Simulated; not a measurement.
# Ga4Ti2Er, PBE: a self-consistent calculation at fixed positions

Program: an electronic-structure code (development build), plane waves with its own PAW datasets. The cell is strained, with displaced atoms. It was generated, and needn't be a real material.

## Input

Lengths are in Å, energies in eV and positions fractional. Keys for the starting density, mixing and convergence are left out.

```yaml
crystal:
  lattice:
    - [0.022926, -0.000678, 5.418591]
    - [3.349568, -3.347351, 2.723764]
    - [3.315941, 3.33665, -2.695658]
  atoms:
    - { symbol: Ga, position: [0.303509, 0.021422, 0.587755] }
    - { symbol: Ga, position: [0.274566, 0.415414, 0.987861] }
    - { symbol: Ga, position: [0.689593, 0.011091, 0.38711] }
    - { symbol: Ga, position: [0.679836, 0.616986, 0.014675] }
    - { symbol: Ti, position: [0.749303, 0.497908, 0.50559] }
    - { symbol: Ti, position: [0.206761, 0.522347, 0.483403] }
    - { symbol: Er, position: [0.019899, 0.004933, 0.01991] }
kpoints:
  mp_grid: { grid: [4, 4, 4], shift: [0.0, 0.0, 0.5] }
magnetization:
  spin_polarized: false
scf:
  occupations: { method: fermi_dirac }
  lower_state_search: "off"
hamiltonian:
  pseudopotentials: { kind: paw }
  xc: pbe
basis:
  ecutwfc: 420
```

## Result

- Free energy: -32220.6307 eV per cell, -4602.9472 eV per atom (its zero depends on the PAW datasets)
- Energy extrapolated to zero smearing: -32220.2789 eV per cell
- Valence electrons: 98
- k-points at the start of the run: 32
- Spin: not polarised

Electrons near each atom are the smooth valence density's integral over a sphere (radii in Å: Ga 1.40, Ti 1.40, Er 1.40). The spheres may overlap, only waves up to 11 Å⁻¹ are summed, and the values aren't ionic charges.

| Atom | Electrons |
|---|---|
| Ga 1 | 12.26 |
| Ga 2 | 12.27 |
| Ga 3 | 12.28 |
| Ga 4 | 12.25 |
| Ti 5 | 10.98 |
| Ti 6 | 11.00 |
| Er 7 | 20.08 |

Long-wave Fourier components of the smooth valence density, as its integral over the cell times exp(-iG·r), in electrons:

| h k l | d, Å | Re | Im |
|---|---|---|---|
| 0 1 0 | 4.727 | 3.21 | 0.23 |
| 0 0 1 | 4.712 | 3.01 | -4.54 |
| 1 1 0 | 4.222 | 1.13 | -2.44 |
| 1 1 -1 | 4.209 | 6.96 | 0.00 |
| 1 0 0 | 4.208 | 6.14 | -2.90 |
| 1 0 -1 | 4.187 | 2.73 | -0.98 |
| 0 1 -1 | 3.342 | -0.96 | 4.35 |
| 0 1 1 | 3.333 | 1.53 | -0.92 |
| 2 1 -1 | 2.709 | 34.3 | -3.51 |
| 1 2 0 | 2.624 | 19.7 | -2.03 |
| 1 2 -1 | 2.623 | 23.9 | -0.64 |
| 1 1 1 | 2.619 | 21.7 | -3.74 |
| 1 0 1 | 2.617 | 20.6 | -2.80 |
| 1 -1 0 | 2.614 | 18.1 | 0.83 |

This state isn't known to be the ground state.
